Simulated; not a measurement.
# ReCl2, HSE06: a self-consistent calculation at fixed positions

Program: an electronic-structure code (development build), plane waves with its own PAW datasets. The system is an isolated atom, molecule or cluster in a periodic box.

## Input

Lengths are in Å, energies in eV and positions fractional. Keys for the starting density, mixing and convergence are left out.

```yaml
crystal:
  lattice:
    - [14.238701, 0.0, 0.0]
    - [0.0, 14.238701, 0.0]
    - [0.0, 0.0, 14.238701]
  atoms:
    - { symbol: Re, position: [0.5, 0.5, 0.5] }
    - { symbol: Cl, position: [0.5, 0.5, 0.676849912] }
    - { symbol: Cl, position: [0.5, 0.5, 0.323150088] }
kpoints:
  mp_grid: { grid: [1, 1, 1], shift: [0, 0, 0] }
magnetization:
  spin_polarized: false
scf:
  occupations: { method: fermi_dirac }
hamiltonian:
  pseudopotentials: { kind: paw }
  xc: hse06
basis:
  ecutwfc: 420
```

## Result

- Free energy: -13023.3606 eV per cell, -4341.1202 eV per atom (its zero depends on the PAW datasets)
- Valence electrons: 29
- Spin: not polarised

Electrons near each atom are the smooth valence density's integral over a sphere (radii in Å: Re 1.40, Cl 1.28). The spheres may overlap, only waves up to 11 Å⁻¹ are summed, and the values aren't ionic charges.

| Atom | Electrons |
|---|---|
| Re 1 | 12.84 |
| Cl 2 | 6.09 |
| Cl 3 | 6.09 |

Long-wave Fourier components of the smooth valence density, as its integral over the cell times exp(-iG·r), in electrons:

| h k l | d, Å | Re | Im |
|---|---|---|---|
| 0 0 1 | 14.239 | -20.5 | 0.00 |
| 0 1 0 | 14.239 | -28.1 | 0.00 |
| 1 0 0 | 14.239 | -28.1 | 0.00 |
| 0 1 1 | 10.068 | 19.8 | 0.00 |
| 0 1 -1 | 10.068 | 19.8 | 0.00 |
| 1 0 1 | 10.068 | 19.8 | 0.00 |
| 1 0 -1 | 10.068 | 19.8 | 0.00 |
| 1 1 0 | 10.068 | 27.1 | 0.00 |
| 1 -1 0 | 10.068 | 27.1 | 0.00 |
| 1 1 1 | 8.221 | -19.2 | 0.00 |
| 1 1 -1 | 8.221 | -19.2 | 0.00 |
| 1 -1 1 | 8.221 | -19.2 | 0.00 |
| 1 -1 -1 | 8.221 | -19.2 | 0.00 |
| 0 0 2 | 7.119 | 5.51 | 0.00 |

This state isn't known to be the ground state.
